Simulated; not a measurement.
# IrMn3N, PBE +U: a self-consistent calculation at fixed positions

Program: an electronic-structure code (development build), plane waves with its own PAW datasets. The cell matches entry 1009040 of the Crystallography Open Database, at 1.015 times its volume per atom.

## Input

Lengths are in Å, energies in eV and positions fractional. Keys for the starting density, mixing and convergence are left out.

```yaml
crystal:
  lattice:
    - [3.93292, 0.0, 0.0]
    - [0.0, 3.93292, 0.0]
    - [0.0, 0.0, 3.93292]
  atoms:
    - { symbol: Ir, position: [0.0, 0.0, 0.0], spin: 1.0 }
    - { symbol: Mn, position: [0.0, 0.5, 0.5], spin: 4.5 }
    - { symbol: Mn, position: [0.5, 0.0, 0.5], spin: 4.5 }
    - { symbol: Mn, position: [0.5, 0.5, 0.0], spin: 4.5 }
    - { symbol: "N", position: [0.5, 0.5, 0.5] }
kpoints:
  mp_grid: { grid: [5, 5, 5], shift: [0.0, 0.0, 0.0] }
magnetization:
  spin_polarized: true
scf:
  occupations: { method: fermi_dirac }
hamiltonian:
  pseudopotentials: { kind: paw }
  xc: pbe
  hubbard:
    projectors: all-electron-ortho-atomic
    sites:
      - { species: Ir, l: d, u_eff: 1.41 }
      - { species: Mn, l: d, u_eff: 1.35 }
    double_counting: amf
basis:
  ecutwfc: 420
```

## Result

- Free energy: -24017.3927 eV per cell, -4803.4785 eV per atom (its zero depends on the PAW datasets)
- Energy extrapolated to zero smearing: -24017.3323 eV per cell
- Valence electrons: 67
- k-points at the start of the run: 63 (the crystal's symmetry wasn't imposed)
- Spin: collinear
- Total spin moment of the cell: about 2.9 μB

Electrons near each atom are the smooth valence density's integral over a sphere (radii in Å: Ir 1.40, Mn 1.40, N 1.02). The spheres may overlap, only waves up to 11 Å⁻¹ are summed, and the values aren't ionic charges. The spin moments are the program's own, from other spheres that don't overlap.

| Atom | Electrons | Spin moment, μB |
|---|---|---|
| Ir 1 | 15.89 | 0.06 |
| Mn 2 | 14.88 | -2.24 |
| Mn 3 | 14.88 | 2.37 |
| Mn 4 | 14.88 | 2.37 |
| N 5 | 5.17 | 0.01 |

Long-wave Fourier components of the smooth valence density, as its integral over the cell times exp(-iG·r), in electrons:

| h k l | d, Å | Re | Im |
|---|---|---|---|
| 0 0 1 | 3.933 | -3.47 | 0.00 |
| 0 1 0 | 3.933 | -3.47 | 0.00 |
| 1 0 0 | 3.933 | -3.49 | 0.00 |
| 0 1 1 | 2.781 | 2.40 | 0.00 |
| 0 1 -1 | 2.781 | 2.40 | 0.00 |
| 1 0 1 | 2.781 | 2.40 | 0.00 |
| 1 0 -1 | 2.781 | 2.40 | 0.00 |
| 1 1 0 | 2.781 | 2.40 | 0.00 |
| 1 -1 0 | 2.781 | 2.40 | 0.00 |
| 1 1 1 | 2.271 | 29.7 | 0.00 |
| 1 1 -1 | 2.271 | 29.7 | 0.00 |
| 1 -1 1 | 2.271 | 29.7 | 0.00 |
| 1 -1 -1 | 2.271 | 29.7 | 0.00 |
| 0 0 2 | 1.966 | 29.5 | 0.00 |

This state isn't known to be the ground state.
